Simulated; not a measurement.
# NO3, r2SCAN: a self-consistent calculation at fixed positions

Program: an electronic-structure code (development build), plane waves with its own PAW datasets. The system is an isolated atom, molecule or cluster in a periodic box.

## Input

Lengths are in Å, energies in eV and positions fractional. Keys for the starting density, mixing and convergence are left out.

```yaml
crystal:
  lattice:
    - [8.870615, 0.0, 0.0]
    - [0.0, 9.156475, 0.0]
    - [0.0, 0.0, 9.03997]
  atoms:
    - { symbol: "N", position: [0.506722071, 0.485539756, 0.478812152] }
    - { symbol: O, position: [0.578011431, 0.466890996, 0.585916939] }
    - { symbol: O, position: [0.421988569, 0.408814344, 0.443193459] }
    - { symbol: O, position: [0.534902723, 0.591185656, 0.414083061] }
kpoints:
  mp_grid: { grid: [1, 1, 1], shift: [0.0, 0.0, 0.0] }
magnetization:
  spin_polarized: false
scf:
  occupations: { method: cold, width: 0.0303 }
  lower_state_search: "off"
hamiltonian:
  pseudopotentials: { kind: paw }
  xc: r2scan
total_charge: 1
basis:
  ecutwfc: 500
```

## Result

- Free energy: -2070.5426 eV per cell, -517.6357 eV per atom (its zero depends on the PAW datasets)
- Energy extrapolated to zero smearing: -2070.5426 eV per cell
- Valence electrons: 22
- k-points at the start of the run: 1
- Spin: not polarised

Electrons near each atom are the smooth valence density's integral over a sphere (radii in Å: N 1.02, O 0.95). The spheres may overlap, only waves up to 11 Å⁻¹ are summed, and the values aren't ionic charges.

| Atom | Electrons |
|---|---|
| N 1 | 8.22 |
| O 2 | 5.92 |
| O 3 | 6.22 |
| O 4 | 5.96 |

Long-wave Fourier components of the smooth valence density, as its integral over the cell times exp(-iG·r), in electrons:

| h k l | d, Å | Re | Im |
|---|---|---|---|
| 0 1 0 | 9.156 | -19.2 | -1.56 |
| 0 0 1 | 9.040 | -19.2 | -2.54 |
| 1 0 0 | 8.871 | -19.6 | 1.40 |
| 0 1 1 | 6.433 | 17.8 | 3.32 |
| 0 1 -1 | 6.433 | 15.7 | -0.18 |
| 1 1 0 | 6.371 | 15.7 | -0.44 |
| 1 -1 0 | 6.371 | 18.7 | -2.59 |
| 1 0 1 | 6.332 | 15.5 | 1.50 |
| 1 0 -1 | 6.332 | 18.7 | -3.44 |
| 1 1 1 | 5.208 | -13.2 | -0.72 |
| 1 1 -1 | 5.208 | -14.1 | 0.67 |
| 1 -1 1 | 5.208 | -13.9 | -0.56 |
| 1 -1 -1 | 5.208 | -18.8 | 5.05 |
| 0 2 0 | 4.578 | 12.5 | 2.74 |

This state isn't known to be the ground state.
